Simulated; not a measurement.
# Au2Zn2P4Cu2F4, a composed functional: a self-consistent calculation at fixed positions

Program: an electronic-structure code (development build), plane waves with its own PAW datasets. The cell is a stack of two films. It was generated, and needn't be a real material.

## Input

Lengths are in Å, energies in eV and positions fractional. Keys for the starting density, mixing and convergence are left out.

```yaml
crystal:
  lattice:
    - [6.045048, -0.005824, 0.026211]
    - [-1.915784, 4.983459, -0.004808]
    - [0.033954, 0.00548, 7.804407]
  atoms:
    - { symbol: Au, position: [0.277037, 0.748635, 0.371797] }
    - { symbol: Au, position: [0.889723, 0.055996, 0.541278] }
    - { symbol: Zn, position: [0.067689, 0.154584, 0.043739] }
    - { symbol: Zn, position: [0.684537, 0.455865, 0.207302] }
    - { symbol: P, position: [0.380475, 0.575347, 0.134655] }
    - { symbol: P, position: [0.184787, 0.454269, 0.607233] }
    - { symbol: P, position: [0.581467, 0.141483, 0.458364] }
    - { symbol: P, position: [0.987529, 0.868502, 0.302456] }
    - { symbol: Cu, position: [0.71923, 0.645829, 0.793665] }
    - { symbol: Cu, position: [0.358231, 0.038458, 0.924062] }
    - { symbol: F, position: [0.991771, 0.94401, 0.779129] }
    - { symbol: F, position: [0.501386, 0.863329, 0.775649] }
    - { symbol: F, position: [0.416356, 0.33381, 0.802797] }
    - { symbol: F, position: [0.91784, 0.425049, 0.808879] }
kpoints:
  mp_grid: { grid: [3, 4, 3], shift: [0.5, 0.0, 0.5] }
magnetization:
  spin_polarized: false
scf:
  occupations: { method: fermi_dirac }
  lower_state_search: "off"
hamiltonian:
  pseudopotentials: { kind: paw }
  xc:
    exchange: { pbe: { weight: 1.0, kappa: 0.603, mu: 0.1749 } }
    correlation: pbe
basis:
  ecutwfc: 420
```

## Result

- Free energy: -52133.4230 eV per cell, -3723.8159 eV per atom (its zero depends on the PAW datasets)
- Energy extrapolated to zero smearing: -52133.3004 eV per cell
- Valence electrons: 148
- k-points at the start of the run: 19
- Spin: not polarised

Electrons near each atom are the smooth valence density's integral over a sphere (radii in Å: Au 1.40, Zn 1.40, P 1.39, Cu 1.40, F 0.96). The spheres may overlap, only waves up to 11 Å⁻¹ are summed, and the values aren't ionic charges.

| Atom | Electrons |
|---|---|
| Au 1 | 18.36 |
| Au 2 | 18.25 |
| Zn 3 | 11.19 |
| Zn 4 | 11.33 |
| P 5 | 4.62 |
| P 6 | 4.37 |
| P 7 | 4.72 |
| P 8 | 5.01 |
| Cu 9 | 18.91 |
| Cu 10 | 19.09 |
| F 11 | 6.73 |
| F 12 | 6.69 |
| F 13 | 6.74 |
| F 14 | 6.63 |

Long-wave Fourier components of the smooth valence density, as its integral over the cell times exp(-iG·r), in electrons:

| h k l | d, Å | Re | Im |
|---|---|---|---|
| 0 0 1 | 7.804 | 6.66 | 23.9 |
| 1 0 0 | 5.640 | 0.05 | -0.26 |
| 0 1 0 | 4.982 | 16.1 | 7.48 |
| 1 -1 0 | 4.656 | 11.6 | -9.14 |
| 1 0 1 | 4.590 | -27.3 | -9.99 |
| 1 0 -1 | 4.553 | 2.31 | -6.80 |
| 0 1 1 | 4.202 | -2.02 | -3.76 |
| 0 1 -1 | 4.196 | -2.46 | -20.5 |
| 1 -1 1 | 4.009 | 14.5 | -7.71 |
| 1 -1 -1 | 3.989 | 8.51 | -43.6 |
| 0 0 2 | 3.902 | -13.0 | 28.3 |
| 1 0 2 | 3.222 | 28.8 | -38.2 |
| 1 1 0 | 3.205 | 8.79 | -29.0 |
| 1 0 -2 | 3.196 | -3.27 | -5.08 |

This state isn't known to be the ground state.
